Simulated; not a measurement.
# Si2Pt2Th, a composed functional: a self-consistent calculation at fixed positions

Program: an electronic-structure code (development build), plane waves with its own PAW datasets. The cell is strained, with displaced atoms. It was generated, and needn't be a real material.

## Input

Lengths are in Å, energies in eV and positions fractional. Keys for the starting density, mixing and convergence are left out.

```yaml
crystal:
  lattice:
    - [0.056052, 4.325994, -0.074812]
    - [4.251802, 0.056052, 0.066785]
    - [2.077142, 2.277036, -4.868384]
  atoms:
    - { symbol: Si, position: [0.378307, 0.364061, 0.256026] }
    - { symbol: Si, position: [0.615826, 0.603689, 0.746762] }
    - { symbol: Pt, position: [0.735437, 0.255529, 0.500593] }
    - { symbol: Pt, position: [0.273181, 0.762109, 0.499998] }
    - { symbol: Th, position: [0.005, 0.021666, 0.00022] }
kpoints:
  mp_grid: { grid: [5, 5, 4], shift: [0.0, 0.0, 0.5] }
magnetization:
  spin_polarized: false
scf:
  occupations: { method: fermi_dirac, width: 0.1425 }
  lower_state_search: "off"
hamiltonian:
  pseudopotentials: { kind: paw }
  xc:
    exchange: { pbe: { weight: 1.0, kappa: 0.983, mu: 0.1893 } }
    correlation: pbesol
basis:
  ecutwfc: 420
```

## Result

- Free energy: -39458.4081 eV per cell, -7891.6816 eV per atom (its zero depends on the PAW datasets)
- Energy extrapolated to zero smearing: -39458.3232 eV per cell
- Valence electrons: 56
- k-points at the start of the run: 50
- Spin: not polarised

Electrons near each atom are the smooth valence density's integral over a sphere (radii in Å: Si 1.40, Pt 1.40, Th 1.40). The spheres may overlap, only waves up to 11 Å⁻¹ are summed, and the values aren't ionic charges.

| Atom | Electrons |
|---|---|
| Si 1 | 3.83 |
| Si 2 | 3.87 |
| Pt 3 | 17.32 |
| Pt 4 | 17.30 |
| Th 5 | 8.53 |

Long-wave Fourier components of the smooth valence density, as its integral over the cell times exp(-iG·r), in electrons:

| h k l | d, Å | Re | Im |
|---|---|---|---|
| 0 0 1 | 4.860 | -22.0 | 0.05 |
| 1 0 1 | 4.003 | 6.62 | -0.32 |
| 0 1 0 | 3.940 | 3.64 | -1.15 |
| 1 0 0 | 3.899 | -0.06 | -0.15 |
| 0 1 1 | 3.848 | 2.77 | -1.02 |
| 1 1 1 | 3.072 | -15.8 | 1.49 |
| 1 -1 0 | 2.990 | -15.8 | -0.42 |
| 1 0 2 | 2.638 | 1.68 | -0.03 |
| 0 1 -1 | 2.618 | 3.19 | -0.25 |
| 1 -1 1 | 2.602 | 21.3 | 0.80 |
| 1 1 2 | 2.599 | 20.9 | -2.10 |
| 1 1 0 | 2.594 | 21.1 | -1.97 |
| 1 0 -1 | 2.550 | 5.51 | -0.11 |
| 0 1 2 | 2.538 | 3.60 | -0.29 |

This state isn't known to be the ground state.
